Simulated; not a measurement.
# IrF6Ba, a composed functional: a self-consistent calculation at fixed positions

Program: an electronic-structure code (development build), plane waves with its own PAW datasets. The cell is disordered. It was generated, and needn't be a real material.

## Input

Lengths are in Å, energies in eV and positions fractional. Keys for the starting density, mixing and convergence are left out.

```yaml
crystal:
  lattice:
    - [4.554472, 0.98347, -0.16802]
    - [-0.936241, 5.584503, -0.121341]
    - [-0.491049, 0.060402, 4.574789]
  atoms:
    - { symbol: Ir, position: [0.449511, 0.997716, 0.668158] }
    - { symbol: F, position: [0.441887, 0.7815, 0.11501] }
    - { symbol: F, position: [0.10826, 0.22785, 0.136553] }
    - { symbol: F, position: [0.980786, 0.952664, 0.399548] }
    - { symbol: F, position: [0.242886, 0.521143, 0.149834] }
    - { symbol: F, position: [0.02073, 0.987392, 0.893243] }
    - { symbol: F, position: [0.822072, 0.790777, 0.08807] }
    - { symbol: Ba, position: [0.866621, 0.480812, 0.59797] }
kpoints:
  mp_grid: { grid: [4, 3, 4], shift: [0.5, 0.0, 0.5] }
magnetization:
  spin_polarized: false
scf:
  occupations: { method: fermi_dirac }
  lower_state_search: "off"
hamiltonian:
  pseudopotentials: { kind: paw }
  xc: { exchange: pbe, correlation: none }
basis:
  ecutwfc: 420
```

## Result

- Free energy: -22459.0159 eV per cell, -2807.3770 eV per atom (its zero depends on the PAW datasets)
- Energy extrapolated to zero smearing: -22458.8733 eV per cell
- Valence electrons: 69
- k-points at the start of the run: 24
- Spin: not polarised

Electrons near each atom are the smooth valence density's integral over a sphere (radii in Å: Ir 1.40, F 0.96, Ba 1.40). The spheres may overlap, only waves up to 11 Å⁻¹ are summed, and the values aren't ionic charges.

| Atom | Electrons |
|---|---|
| Ir 1 | 15.28 |
| F 2 | 6.56 |
| F 3 | 6.57 |
| F 4 | 6.59 |
| F 5 | 6.56 |
| F 6 | 6.58 |
| F 7 | 6.61 |
| Ba 8 | 7.28 |

Long-wave Fourier components of the smooth valence density, as its integral over the cell times exp(-iG·r), in electrons:

| h k l | d, Å | Re | Im |
|---|---|---|---|
| 0 1 0 | 5.657 | 17.6 | 8.90 |
| 1 0 0 | 4.613 | 5.98 | -6.66 |
| 0 0 1 | 4.557 | 6.40 | -2.27 |
| 1 1 0 | 3.664 | -8.40 | -6.60 |
| 0 1 1 | 3.577 | 1.13 | 15.3 |
| 0 1 -1 | 3.522 | -6.71 | -5.16 |
| 1 -1 0 | 3.492 | 3.18 | 4.92 |
| 1 0 -1 | 3.492 | 7.93 | 3.86 |
| 1 0 1 | 3.039 | 0.06 | -12.6 |
| 1 1 -1 | 3.005 | -3.06 | 6.62 |
| 1 -1 -1 | 2.939 | -2.70 | 23.4 |
| 0 2 0 | 2.828 | 12.0 | 6.42 |
| 1 1 1 | 2.727 | 5.95 | -4.17 |
| 1 -1 1 | 2.631 | 21.7 | -1.09 |

This state isn't known to be the ground state.
